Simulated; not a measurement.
# NiRu3B6, RPBE: a self-consistent calculation at fixed positions

Program: an electronic-structure code (development build), plane waves with its own PAW datasets. The cell is a crystal's, with a point defect. It was generated, and needn't be a real material.

## Input

Lengths are in Å, energies in eV and positions fractional. Keys for the starting density, mixing and convergence are left out.

```yaml
crystal:
  lattice:
    - [1.464885, 2.545876, 0.021828]
    - [-1.49258, 2.561865, 0.007702]
    - [0.062304, 0.075193, 13.222041]
  atoms:
    - { symbol: Ni, position: [0.325274, 0.338223, 0.146778] }
    - { symbol: Ru, position: [0.672698, 0.655024, 0.643689] }
    - { symbol: Ru, position: [0.325065, 0.351894, 0.354695] }
    - { symbol: Ru, position: [0.653763, 0.668155, 0.858456] }
    - { symbol: B, position: [0.309718, 0.347403, 0.970016] }
    - { symbol: B, position: [0.664471, 0.654255, 0.471725] }
    - { symbol: B, position: [0.341503, 0.327185, 0.524366] }
    - { symbol: B, position: [0.658642, 0.672937, 0.028773] }
    - { symbol: B, position: [0.314396, 0.350798, 0.752452] }
    - { symbol: B, position: [0.661944, 0.669124, 0.249772] }
kpoints:
  mp_grid: { grid: [7, 7, 2], shift: [0.5, 0.5, 0.5] }
magnetization:
  spin_polarized: false
scf:
  occupations: { method: fermi_dirac }
  lower_state_search: "off"
hamiltonian:
  pseudopotentials: { kind: paw }
  xc: rpbe
basis:
  ecutwfc: 420
```

## Result

- Free energy: -24446.2396 eV per cell, -2444.6240 eV per atom (its zero depends on the PAW datasets)
- Energy extrapolated to zero smearing: -24446.1806 eV per cell
- Valence electrons: 84
- k-points at the start of the run: 49
- Spin: not polarised

Electrons near each atom are the smooth valence density's integral over a sphere (radii in Å: Ni 1.38, Ru 1.40, B 1.15). The spheres may overlap, only waves up to 11 Å⁻¹ are summed, and the values aren't ionic charges.

| Atom | Electrons |
|---|---|
| Ni 1 | 17.81 |
| Ru 2 | 15.42 |
| Ru 3 | 15.49 |
| Ru 4 | 15.55 |
| B 5 | 3.10 |
| B 6 | 3.17 |
| B 7 | 3.14 |
| B 8 | 2.93 |
| B 9 | 3.03 |
| B 10 | 2.88 |

Long-wave Fourier components of the smooth valence density, as its integral over the cell times exp(-iG·r), in electrons:

| h k l | d, Å | Re | Im |
|---|---|---|---|
| 0 0 1 | 13.221 | 1.38 | -2.19 |
| 0 0 2 | 6.611 | -9.97 | -2.12 |
| 0 0 3 | 4.407 | -3.09 | 0.22 |
| 0 0 4 | 3.305 | -32.2 | 2.89 |
| 0 0 5 | 2.644 | -0.69 | 4.54 |
| 0 1 0 | 2.571 | -23.3 | -3.24 |
| 1 1 0 | 2.554 | -20.3 | 3.40 |
| 1 0 0 | 2.547 | -20.5 | -4.61 |
| 0 1 -1 | 2.525 | 21.2 | -4.28 |
| 0 1 1 | 2.523 | -22.6 | 0.23 |
| 1 1 1 | 2.513 | 21.2 | 4.05 |
| 1 0 1 | 2.508 | -24.2 | -1.60 |
| 1 1 -1 | 2.502 | -24.5 | -0.31 |
| 1 0 -1 | 2.495 | 21.0 | -3.71 |

This state isn't known to be the ground state.
